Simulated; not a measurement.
# Fe2O2Cl2, r2SCAN: a self-consistent calculation at fixed positions

Program: an electronic-structure code (development build), plane waves with its own PAW datasets. The cell matches entry 1010309 of the Crystallography Open Database, at 0.992 times its volume per atom.

## Input

Lengths are in Å, energies in eV and positions fractional. Keys for the starting density, mixing and convergence are left out.

```yaml
crystal:
  lattice:
    - [3.74053734, 0.0, 0.0]
    - [0.0, 7.92993916, 0.0]
    - [0.0, 0.0, 3.29167286]
  atoms:
    - { symbol: Fe, position: [0.0, 0.097, 0.5] }
    - { symbol: Fe, position: [0.5, 0.903, 0.0] }
    - { symbol: O, position: [0.0, 0.917, 0.0] }
    - { symbol: O, position: [0.5, 0.083, 0.5] }
    - { symbol: Cl, position: [0.0, 0.305, 0.0] }
    - { symbol: Cl, position: [0.5, 0.695, 0.5] }
kpoints:
  mp_grid: { grid: [5, 3, 6], shift: [0.5, 0.0, 0.5] }
magnetization:
  spin_polarized: false
scf:
  occupations: { method: fermi_dirac }
  lower_state_search: "off"
hamiltonian:
  pseudopotentials: { kind: paw }
  xc: r2scan
basis:
  ecutwfc: 500
```

## Result

- Free energy: -12275.7061 eV per cell, -2045.9510 eV per atom (its zero depends on the PAW datasets)
- Energy extrapolated to zero smearing: -12275.5853 eV per cell
- Valence electrons: 58
- k-points at the start of the run: 18
- Spin: not polarised

Electrons near each atom are the smooth valence density's integral over a sphere (radii in Å: Fe 1.40, O 0.95, Cl 1.28). The spheres may overlap, only waves up to 11 Å⁻¹ are summed, and the values aren't ionic charges.

| Atom | Electrons |
|---|---|
| Fe 1 | 16.12 |
| Fe 2 | 16.12 |
| O 3 | 5.68 |
| O 4 | 5.68 |
| Cl 5 | 6.20 |
| Cl 6 | 6.20 |

Long-wave Fourier components of the smooth valence density, as its integral over the cell times exp(-iG·r), in electrons:

| h k l | d, Å | Re | Im |
|---|---|---|---|
| 0 1 0 | 7.930 | 30.3 | 0.00 |
| 0 2 0 | 3.965 | 6.56 | 0.00 |
| 1 1 0 | 3.383 | 0.00 | -16.5 |
| 1 -1 0 | 3.383 | 0.00 | 16.5 |
| 0 1 1 | 3.040 | 0.00 | 10.7 |
| 0 1 -1 | 3.040 | 0.00 | 10.7 |
| 1 2 0 | 2.721 | 0.00 | -9.30 |
| 1 -2 0 | 2.721 | 0.00 | 9.30 |
| 0 3 0 | 2.643 | -0.50 | 0.00 |
| 0 2 1 | 2.533 | 0.00 | 29.2 |
| 0 2 -1 | 2.533 | 0.00 | 29.2 |
| 1 0 1 | 2.471 | -7.47 | 0.00 |
| 1 0 -1 | 2.471 | -7.47 | 0.00 |
| 1 1 1 | 2.359 | -11.0 | 0.00 |

This state isn't known to be the ground state.
